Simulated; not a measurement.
# STa, PBE0: a self-consistent calculation at fixed positions

Program: an electronic-structure code (development build), plane waves with its own PAW datasets. The system is an isolated atom, molecule or cluster in a periodic box.

## Input

Lengths are in Å, energies in eV and positions fractional. Keys for the starting density, mixing and convergence are left out.

```yaml
crystal:
  lattice:
    - [9.601008, 0.0, 0.0]
    - [0.0, 10.27522, 0.0]
    - [0.0, 0.0, 12.617768]
  atoms:
    - { symbol: S, position: [0.476674152, 0.555067333, 0.628796521], spin: 0.5 }
    - { symbol: Ta, position: [0.523325848, 0.444932667, 0.371203479], spin: 0.5 }
kpoints:
  mp_grid: { grid: [1, 1, 1], shift: [0, 0, 0] }
magnetization:
  spin_polarized: true
scf:
  occupations: { method: gaussian, width: 0.111 }
hamiltonian:
  pseudopotentials: { kind: paw }
  xc: pbe0
basis:
  ecutwfc: 420
```

## Result

- Free energy: -10823.6007 eV per cell, -5411.8003 eV per atom (its zero depends on the PAW datasets)
- Energy extrapolated to zero smearing: -10823.6007 eV per cell
- Valence electrons: 19
- k-points at the start of the run: 1
- Spin: collinear
- Total spin moment of the cell: about 5.0 μB

Electrons near each atom are the smooth valence density's integral over a sphere (radii in Å: S 1.32, Ta 1.40). The spheres may overlap, only waves up to 11 Å⁻¹ are summed, and the values aren't ionic charges. The spin moments are the program's own, from other spheres that don't overlap.

| Atom | Electrons | Spin moment, μB |
|---|---|---|
| S 1 | 4.85 | 1.14 |
| Ta 2 | 10.70 | 2.83 |

Long-wave Fourier components of the smooth valence density, as its integral over the cell times exp(-iG·r), in electrons:

| h k l | d, Å | Re | Im |
|---|---|---|---|
| 0 0 1 | 12.618 | -12.5 | -4.34 |
| 0 1 0 | 10.275 | -16.6 | -2.02 |
| 1 0 0 | 9.601 | -17.4 | 0.85 |
| 0 1 1 | 7.968 | 6.83 | 5.22 |
| 0 1 -1 | 7.968 | 15.0 | -2.59 |
| 1 0 1 | 7.641 | 13.2 | 3.49 |
| 1 0 -1 | 7.641 | 9.69 | -4.60 |
| 1 1 0 | 7.015 | 16.0 | 1.10 |
| 1 -1 0 | 7.015 | 14.3 | -2.67 |
| 0 0 2 | 6.309 | -0.71 | 5.41 |
| 1 1 1 | 6.131 | -8.39 | -4.54 |
| 1 1 -1 | 6.131 | -12.8 | 3.10 |
| 1 -1 1 | 6.131 | -14.7 | -1.72 |
| 1 -1 -1 | 6.131 | -4.18 | 5.24 |

This state isn't known to be the ground state.
